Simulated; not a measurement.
# Ga2Y, r2SCAN: a self-consistent calculation at fixed positions

Program: an electronic-structure code (development build), plane waves with its own PAW datasets. The cell is a known structure type with other elements put in, at an estimated volume. It was generated, and needn't be a real material.

## Input

Lengths are in Å, energies in eV and positions fractional. Keys for the starting density, mixing and convergence are left out.

```yaml
crystal:
  lattice:
    - [1.877442, 3.251824, 0.0]
    - [-1.877442, 3.251824, 0.0]
    - [0.0, 0.0, 4.715849]
  atoms:
    - { symbol: Ga, position: [0.3333, 0.3334, 0.5] }
    - { symbol: Ga, position: [0.6666, 0.6667, 0.5] }
    - { symbol: "Y", position: [0.0, 0.0, 0.0] }
kpoints:
  mp_grid: { grid: [6, 6, 4], shift: [0.0, 0.0, 0.0] }
magnetization:
  spin_polarized: false
scf:
  occupations: { method: fermi_dirac }
  lower_state_search: "off"
hamiltonian:
  pseudopotentials: { kind: paw }
  xc: r2scan
basis:
  ecutwfc: 500
```

## Result

- Free energy: -11441.2556 eV per cell, -3813.7519 eV per atom (its zero depends on the PAW datasets)
- Energy extrapolated to zero smearing: -11441.2360 eV per cell
- Valence electrons: 37
- k-points at the start of the run: 39
- Spin: not polarised

Electrons near each atom are the smooth valence density's integral over a sphere (radii in Å: Ga 1.40, Y 1.40). The spheres may overlap, only waves up to 11 Å⁻¹ are summed, and the values aren't ionic charges.

| Atom | Electrons |
|---|---|
| Ga 1 | 12.86 |
| Ga 2 | 12.86 |
| Y 3 | 8.89 |

Long-wave Fourier components of the smooth valence density, as its integral over the cell times exp(-iG·r), in electrons:

| h k l | d, Å | Re | Im |
|---|---|---|---|
| 0 0 1 | 4.716 | -14.3 | 0.00 |
| 1 0 0 | 3.252 | -3.90 | 0.00 |
| 0 1 0 | 3.252 | -3.90 | 0.00 |
| 1 1 0 | 3.252 | -3.90 | 0.00 |
| 0 1 1 | 2.677 | 13.0 | 0.00 |
| 0 1 -1 | 2.677 | 13.0 | 0.00 |
| 1 0 1 | 2.677 | 13.0 | 0.00 |
| 1 0 -1 | 2.677 | 13.0 | 0.00 |
| 1 1 1 | 2.677 | 13.0 | 0.00 |
| 1 1 -1 | 2.677 | 13.0 | 0.00 |
| 0 0 2 | 2.358 | 19.4 | 0.00 |
| 0 1 2 | 1.909 | -4.01 | 0.00 |
| 0 1 -2 | 1.909 | -4.01 | 0.00 |
| 1 0 2 | 1.909 | -4.01 | 0.00 |

This state isn't known to be the ground state.
